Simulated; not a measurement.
# Cr6Ru2, r2SCAN0: a self-consistent calculation at fixed positions

Program: an electronic-structure code (development build), plane waves with its own PAW datasets. The cell is a known structure type with other elements put in, at an estimated volume. It was generated, and needn't be a real material.

## Input

Lengths are in Å, energies in eV and positions fractional. Keys for the starting density, mixing and convergence are left out.

```yaml
crystal:
  lattice:
    - [4.63179, 0.0, 0.0]
    - [0.0, 4.63179, 0.0]
    - [0.0, 0.0, 4.63179]
  atoms:
    - { symbol: Cr, position: [0.25, 0.0, 0.5] }
    - { symbol: Cr, position: [0.5, 0.75, 0.0] }
    - { symbol: Cr, position: [0.75, 0.0, 0.5] }
    - { symbol: Cr, position: [0.5, 0.25, 0.0] }
    - { symbol: Cr, position: [0.0, 0.5, 0.75] }
    - { symbol: Cr, position: [0.0, 0.5, 0.25] }
    - { symbol: Ru, position: [0.0, 0.0, 0.0] }
    - { symbol: Ru, position: [0.5, 0.5, 0.5] }
kpoints:
  mp_grid: { grid: [2, 2, 2], shift: [0, 0, 0] }
magnetization:
  spin_polarized: false
scf:
  occupations: { method: cold, width: 0.1801 }
hamiltonian:
  pseudopotentials: { kind: paw }
  xc: r2scan0
basis:
  ecutwfc: 500
```

## Result

The hybrid ran on the mesh above. Its free energy and density were then corrected to a 4×4×4 mesh, by adding the change that an r2SCAN run showed between the two meshes.

- Free energy: -32054.4463 eV per cell, -4006.8058 eV per atom (its zero depends on the PAW datasets)
- Valence electrons: 116
- k-points at the start of the run: 4
- Spin: not polarised

Electrons near each atom are the smooth valence density's integral over a sphere (radii in Å: Cr 1.40, Ru 1.40). The spheres may overlap, only waves up to 11 Å⁻¹ are summed, and the values aren't ionic charges.

| Atom | Electrons |
|---|---|
| Cr 1 | 13.88 |
| Cr 2 | 13.88 |
| Cr 3 | 13.88 |
| Cr 4 | 13.88 |
| Cr 5 | 13.88 |
| Cr 6 | 13.88 |
| Ru 7 | 15.58 |
| Ru 8 | 15.58 |

Long-wave Fourier components of the smooth valence density, as its integral over the cell times exp(-iG·r), in electrons:

| h k l | d, Å | Re | Im |
|---|---|---|---|
| 0 1 1 | 3.275 | 0.91 | 0.00 |
| 0 1 -1 | 3.275 | 0.91 | 0.00 |
| 1 0 1 | 3.275 | 0.91 | 0.00 |
| 1 0 -1 | 3.275 | 0.91 | 0.00 |
| 1 1 0 | 3.275 | 0.91 | 0.00 |
| 1 -1 0 | 3.275 | 0.91 | 0.00 |
| 0 0 2 | 2.316 | 29.7 | 0.00 |
| 0 2 0 | 2.316 | 29.7 | 0.00 |
| 2 0 0 | 2.316 | 29.7 | 0.00 |
| 0 1 2 | 2.071 | 27.0 | 0.00 |
| 0 1 -2 | 2.071 | 27.0 | 0.00 |
| 0 2 1 | 2.071 | -27.0 | 0.00 |
| 0 2 -1 | 2.071 | -27.0 | 0.00 |
| 1 0 2 | 2.071 | -27.0 | 0.00 |

This state isn't known to be the ground state.
